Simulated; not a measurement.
# SPr2O2, PBE: a self-consistent calculation at fixed positions

Program: an electronic-structure code (development build), plane waves with its own PAW datasets. The cell is a known structure type with other elements put in, at an estimated volume. It was generated, and needn't be a real material.

## Input

Lengths are in Å, energies in eV and positions fractional. Keys for the starting density, mixing and convergence are left out.

```yaml
crystal:
  lattice:
    - [1.959194, 3.393422, 0.0]
    - [-1.959194, 3.393422, 0.0]
    - [0.0, 0.0, 6.891857]
  atoms:
    - { symbol: S, position: [0.0, 0.0, 0.0] }
    - { symbol: Pr, position: [0.3333, 0.3334, 0.28799] }
    - { symbol: Pr, position: [0.6667, 0.6666, 0.71201] }
    - { symbol: O, position: [0.3333, 0.3334, 0.6253] }
    - { symbol: O, position: [0.6667, 0.6666, 0.3747] }
kpoints:
  mp_grid: { grid: [5, 5, 3], shift: [0.0, 0.0, 0.5] }
magnetization:
  spin_polarized: false
scf:
  occupations: { method: fermi_dirac }
  lower_state_search: "off"
hamiltonian:
  pseudopotentials: { kind: paw }
  xc: pbe
basis:
  ecutwfc: 420
```

## Result

- Free energy: -15915.3902 eV per cell, -3183.0780 eV per atom (its zero depends on the PAW datasets)
- Energy extrapolated to zero smearing: -15914.9947 eV per cell
- Valence electrons: 44
- k-points at the start of the run: 24
- Spin: not polarised

Electrons near each atom are the smooth valence density's integral over a sphere (radii in Å: S 1.32, Pr 1.40, O 0.95). The spheres may overlap, only waves up to 11 Å⁻¹ are summed, and the values aren't ionic charges.

| Atom | Electrons |
|---|---|
| S 1 | 5.36 |
| Pr 2 | 10.49 |
| Pr 3 | 10.49 |
| O 4 | 5.70 |
| O 5 | 5.70 |

Long-wave Fourier components of the smooth valence density, as its integral over the cell times exp(-iG·r), in electrons:

| h k l | d, Å | Re | Im |
|---|---|---|---|
| 0 0 1 | 6.892 | -7.92 | 0.00 |
| 0 0 2 | 3.446 | -8.61 | 0.00 |
| 0 1 0 | 3.393 | -8.24 | 0.00 |
| 1 0 0 | 3.393 | -8.23 | 0.00 |
| 1 1 0 | 3.393 | -8.23 | 0.00 |
| 0 1 1 | 3.044 | 3.34 | 0.00 |
| 0 1 -1 | 3.044 | 11.4 | 0.00 |
| 1 0 1 | 3.044 | 3.34 | 0.00 |
| 1 0 -1 | 3.044 | 11.4 | 0.00 |
| 1 1 1 | 3.044 | 11.4 | 0.00 |
| 1 1 -1 | 3.044 | 3.34 | 0.00 |
| 0 1 2 | 2.418 | 1.62 | 0.00 |
| 0 1 -2 | 2.418 | 8.53 | 0.00 |
| 1 0 2 | 2.418 | 1.61 | 0.00 |

This state isn't known to be the ground state.
